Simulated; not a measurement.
# Ga2As2, PBE: a self-consistent calculation at fixed positions

Program: an electronic-structure code (development build), plane waves with its own PAW datasets. The cell is strained, with displaced atoms. It was generated, and needn't be a real material.

## Input

Lengths are in Å, energies in eV and positions fractional. Keys for the starting density, mixing and convergence are left out.

```yaml
crystal:
  lattice:
    - [-2.854773, -0.079093, 2.813489]
    - [2.844397, 0.005906, 2.803113]
    - [0.084999, 5.624549, -0.073187]
  atoms:
    - { symbol: Ga, position: [0.025187, 0.011509, 0.015529] }
    - { symbol: Ga, position: [0.511189, 0.518505, 0.504602] }
    - { symbol: As, position: [0.993515, 0.508645, 0.230191] }
    - { symbol: As, position: [0.493551, 0.997291, 0.758859] }
kpoints:
  mp_grid: { grid: [5, 5, 3], shift: [0.5, 0.5, 0.5] }
magnetization:
  spin_polarized: false
scf:
  occupations: { method: fermi_dirac }
  lower_state_search: "off"
hamiltonian:
  pseudopotentials: { kind: paw }
  xc: pbe
basis:
  ecutwfc: 420
```

## Result

- Free energy: -17279.4391 eV per cell, -4319.8598 eV per atom (its zero depends on the PAW datasets)
- Energy extrapolated to zero smearing: -17279.4387 eV per cell
- Valence electrons: 56
- k-points at the start of the run: 38
- Spin: not polarised

Electrons near each atom are the smooth valence density's integral over a sphere (radii in Å: Ga 1.40, As 1.40). The spheres may overlap, only waves up to 11 Å⁻¹ are summed, and the values aren't ionic charges.

| Atom | Electrons |
|---|---|
| Ga 1 | 12.26 |
| Ga 2 | 12.06 |
| As 3 | 14.27 |
| As 4 | 14.21 |

Long-wave Fourier components of the smooth valence density, as its integral over the cell times exp(-iG·r), in electrons:

| h k l | d, Å | Re | Im |
|---|---|---|---|
| 0 0 1 | 5.621 | 2.31 | -0.68 |
| 1 0 0 | 4.005 | -0.10 | -0.90 |
| 0 1 0 | 3.993 | 0.05 | 1.29 |
| 1 0 -1 | 3.325 | 19.0 | 20.5 |
| 0 1 1 | 3.259 | 18.4 | 18.3 |
| 0 1 -1 | 3.251 | 17.7 | -21.6 |
| 1 0 1 | 3.203 | 20.0 | -24.1 |
| 1 -1 0 | 2.849 | -1.84 | -1.49 |
| 0 0 2 | 2.811 | -1.60 | -3.49 |
| 1 1 0 | 2.808 | -2.14 | -4.01 |
| 1 -1 -1 | 2.572 | -0.95 | -0.56 |
| 1 1 -1 | 2.538 | -2.21 | 0.22 |
| 1 -1 1 | 2.511 | -2.34 | -1.83 |
| 1 1 1 | 2.486 | -1.19 | -0.93 |

This state isn't known to be the ground state.
